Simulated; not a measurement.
# P4Si2Mg2, a composed functional: a self-consistent calculation at fixed positions

Program: an electronic-structure code (development build), plane waves with its own PAW datasets. The cell matches entry 1568223 of the Crystallography Open Database, at 1.006 times its volume per atom.

## Input

Lengths are in Å, energies in eV and positions fractional. Keys for the starting density, mixing and convergence are left out.

```yaml
crystal:
  lattice:
    - [0.0, 5.727143, 0.0]
    - [5.727143, 0.0, 0.0]
    - [2.863571, 2.863571, -5.047172]
  atoms:
    - { symbol: P, position: [0.6679, 0.125, 0.25] }
    - { symbol: P, position: [0.875, 0.9179, 0.75] }
    - { symbol: P, position: [0.0821, 0.625, 0.25] }
    - { symbol: P, position: [0.375, 0.3321, 0.75] }
    - { symbol: Si, position: [0.0, 0.0, 0.0] }
    - { symbol: Si, position: [0.75, 0.25, 0.5] }
    - { symbol: Mg, position: [0.25, 0.75, 0.5] }
    - { symbol: Mg, position: [0.5, 0.5, 0.0] }
kpoints:
  mp_grid: { grid: [4, 4, 4], shift: [0.0, 0.0, 0.5] }
magnetization:
  spin_polarized: false
scf:
  occupations: { method: fermi_dirac, width: 0.0144 }
  lower_state_search: "off"
hamiltonian:
  pseudopotentials: { kind: paw }
  xc: { exchange: r2scan, correlation: pbesol }
basis:
  ecutwfc: 500
```

## Result

- Free energy: -8191.2134 eV per cell, -1023.9017 eV per atom (its zero depends on the PAW datasets)
- Energy extrapolated to zero smearing: -8191.2134 eV per cell
- Valence electrons: 48
- k-points at the start of the run: 11
- Spin: not polarised

Electrons near each atom are the smooth valence density's integral over a sphere (radii in Å: P 1.39, Si 1.40, Mg 1.40). The spheres may overlap, only waves up to 11 Å⁻¹ are summed, and the values aren't ionic charges.

| Atom | Electrons |
|---|---|
| P 1 | 4.82 |
| P 2 | 4.82 |
| P 3 | 4.82 |
| P 4 | 4.82 |
| Si 5 | 3.71 |
| Si 6 | 3.71 |
| Mg 7 | 9.03 |
| Mg 8 | 9.03 |

Long-wave Fourier components of the smooth valence density, as its integral over the cell times exp(-iG·r), in electrons:

| h k l | d, Å | Re | Im |
|---|---|---|---|
| 0 1 0 | 4.981 | -4.74 | 4.74 |
| 0 1 1 | 4.981 | -4.74 | -4.74 |
| 1 0 0 | 4.981 | -4.74 | -4.74 |
| 1 0 1 | 4.981 | -4.74 | 4.74 |
| 1 1 0 | 3.159 | 16.8 | 8.08 |
| 1 1 2 | 3.159 | 16.8 | -8.08 |
| 1 -1 1 | 3.159 | 16.8 | 8.08 |
| 1 -1 -1 | 3.159 | 16.8 | -8.08 |
| 0 1 2 | 2.901 | -6.83 | 6.83 |
| 1 0 2 | 2.901 | -6.83 | -6.83 |
| 0 1 -1 | 2.901 | -6.83 | -6.83 |
| 1 0 -1 | 2.901 | -6.83 | 6.83 |
| 0 2 1 | 2.864 | 9.45 | 0.00 |
| 2 0 1 | 2.864 | 9.45 | 0.00 |

This state isn't known to be the ground state.
